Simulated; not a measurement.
# Co2B2Y, r2SCAN: a self-consistent calculation at fixed positions

Program: an electronic-structure code (development build), plane waves with its own PAW datasets. The cell matches entry 1511008 of the Crystallography Open Database, at 1.016 times its volume per atom.

## Input

Lengths are in Å, energies in eV and positions fractional. Keys for the starting density, mixing and convergence are left out.

```yaml
crystal:
  lattice:
    - [0.0, 3.581639, 0.0]
    - [3.581639, 0.0, 0.0]
    - [1.79082, 1.79082, -4.689404]
  atoms:
    - { symbol: Co, position: [0.75, 0.25, 0.5] }
    - { symbol: Co, position: [0.25, 0.75, 0.5] }
    - { symbol: B, position: [0.378, 0.378, 0.244] }
    - { symbol: B, position: [0.622, 0.622, 0.756] }
    - { symbol: "Y", position: [0.0, 0.0, 0.0] }
kpoints:
  mp_grid: { grid: [5, 5, 4], shift: [0.0, 0.0, 0.5] }
magnetization:
  spin_polarized: false
scf:
  occupations: { method: cold, width: 0.0252 }
  lower_state_search: "off"
hamiltonian:
  pseudopotentials: { kind: paw }
  xc: r2scan
basis:
  ecutwfc: 500
```

## Result

- Free energy: -14437.8338 eV per cell, -2887.5668 eV per atom (its zero depends on the PAW datasets)
- Energy extrapolated to zero smearing: -14437.8337 eV per cell
- Valence electrons: 51
- k-points at the start of the run: 30
- Spin: not polarised

Electrons near each atom are the smooth valence density's integral over a sphere (radii in Å: Co 1.39, B 1.15, Y 1.40). The spheres may overlap, only waves up to 11 Å⁻¹ are summed, and the values aren't ionic charges.

| Atom | Electrons |
|---|---|
| Co 1 | 17.18 |
| Co 2 | 17.18 |
| B 3 | 2.79 |
| B 4 | 2.79 |
| Y 5 | 8.95 |

Long-wave Fourier components of the smooth valence density, as its integral over the cell times exp(-iG·r), in electrons:

| h k l | d, Å | Re | Im |
|---|---|---|---|
| 0 0 1 | 4.689 | -21.9 | 0.00 |
| 0 1 0 | 3.346 | 3.61 | 0.00 |
| 1 0 0 | 3.346 | 3.61 | 0.00 |
| 0 1 1 | 3.346 | 3.61 | 0.00 |
| 1 0 1 | 3.346 | 3.61 | 0.00 |
| 1 1 1 | 2.533 | -16.6 | 0.00 |
| 1 -1 0 | 2.533 | -16.6 | 0.00 |
| 0 1 2 | 2.355 | 4.89 | 0.00 |
| 0 1 -1 | 2.355 | 4.89 | 0.00 |
| 1 0 2 | 2.355 | 4.89 | 0.00 |
| 1 0 -1 | 2.355 | 4.89 | 0.00 |
| 0 0 2 | 2.345 | 23.6 | 0.00 |
| 1 1 0 | 2.228 | 24.3 | 0.00 |
| 1 1 2 | 2.228 | 24.3 | 0.00 |

This state isn't known to be the ground state.
